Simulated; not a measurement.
# Sr4Cr8, r2SCAN: a self-consistent calculation at fixed positions

Program: an electronic-structure code (development build), plane waves with its own PAW datasets. The cell is a known structure type with other elements put in, at an estimated volume. It was generated, and needn't be a real material.

## Input

Lengths are in Å, energies in eV and positions fractional. Keys for the starting density, mixing and convergence are left out.

```yaml
crystal:
  lattice:
    - [6.826785, 0.0, 0.0]
    - [0.0, 4.139429, 0.0]
    - [0.0, 0.0, 7.837763]
  atoms:
    - { symbol: Sr, position: [0.2607, 0.25, 0.8895] }
    - { symbol: Sr, position: [0.2393, 0.75, 0.3895] }
    - { symbol: Sr, position: [0.7607, 0.25, 0.6105] }
    - { symbol: Sr, position: [0.7393, 0.75, 0.1105] }
    - { symbol: Cr, position: [0.63, 0.25, 0.92] }
    - { symbol: Cr, position: [0.87, 0.75, 0.42] }
    - { symbol: Cr, position: [0.13, 0.25, 0.58] }
    - { symbol: Cr, position: [0.37, 0.75, 0.08] }
    - { symbol: Cr, position: [0.05, 0.25, 0.17] }
    - { symbol: Cr, position: [0.45, 0.75, 0.67] }
    - { symbol: Cr, position: [0.55, 0.25, 0.33] }
    - { symbol: Cr, position: [0.95, 0.75, 0.83] }
kpoints:
  mp_grid: { grid: [3, 4, 3], shift: [0.0, 0.5, 0.0] }
magnetization:
  spin_polarized: false
scf:
  occupations: { method: gaussian, width: 0.0663 }
  lower_state_search: "off"
hamiltonian:
  pseudopotentials: { kind: paw }
  xc: r2scan
basis:
  ecutwfc: 500
```

## Result

- Free energy: -41248.7226 eV per cell, -3437.3936 eV per atom (its zero depends on the PAW datasets)
- Energy extrapolated to zero smearing: -41248.6902 eV per cell
- Valence electrons: 152
- k-points at the start of the run: 8
- Spin: not polarised

Electrons near each atom are the smooth valence density's integral over a sphere (radii in Å: Sr 1.40, Cr 1.40). The spheres may overlap, only waves up to 11 Å⁻¹ are summed, and the values aren't ionic charges.

| Atom | Electrons |
|---|---|
| Sr 1 | 8.59 |
| Sr 2 | 8.59 |
| Sr 3 | 8.59 |
| Sr 4 | 8.59 |
| Cr 5 | 13.30 |
| Cr 6 | 13.30 |
| Cr 7 | 13.30 |
| Cr 8 | 13.30 |
| Cr 9 | 13.01 |
| Cr 10 | 13.01 |
| Cr 11 | 13.01 |
| Cr 12 | 13.01 |

Long-wave Fourier components of the smooth valence density, as its integral over the cell times exp(-iG·r), in electrons:

| h k l | d, Å | Re | Im |
|---|---|---|---|
| 1 0 1 | 5.148 | -8.45 | 0.00 |
| 1 0 -1 | 5.148 | -8.45 | 0.00 |
| 0 0 2 | 3.919 | 4.35 | 0.00 |
| 0 1 1 | 3.660 | -1.93 | 0.00 |
| 0 1 -1 | 3.660 | 1.93 | 0.00 |
| 2 0 0 | 3.413 | 9.05 | 0.00 |
| 1 0 2 | 3.399 | -14.6 | 0.00 |
| 1 0 -2 | 3.399 | 14.6 | 0.00 |
| 1 1 1 | 3.226 | 3.95 | 0.00 |
| 1 1 -1 | 3.226 | 3.95 | 0.00 |
| 1 -1 1 | 3.226 | -3.95 | 0.00 |
| 1 -1 -1 | 3.226 | -3.95 | 0.00 |
| 2 0 1 | 3.130 | -2.92 | 0.00 |
| 2 0 -1 | 3.130 | 2.92 | 0.00 |

This state isn't known to be the ground state.
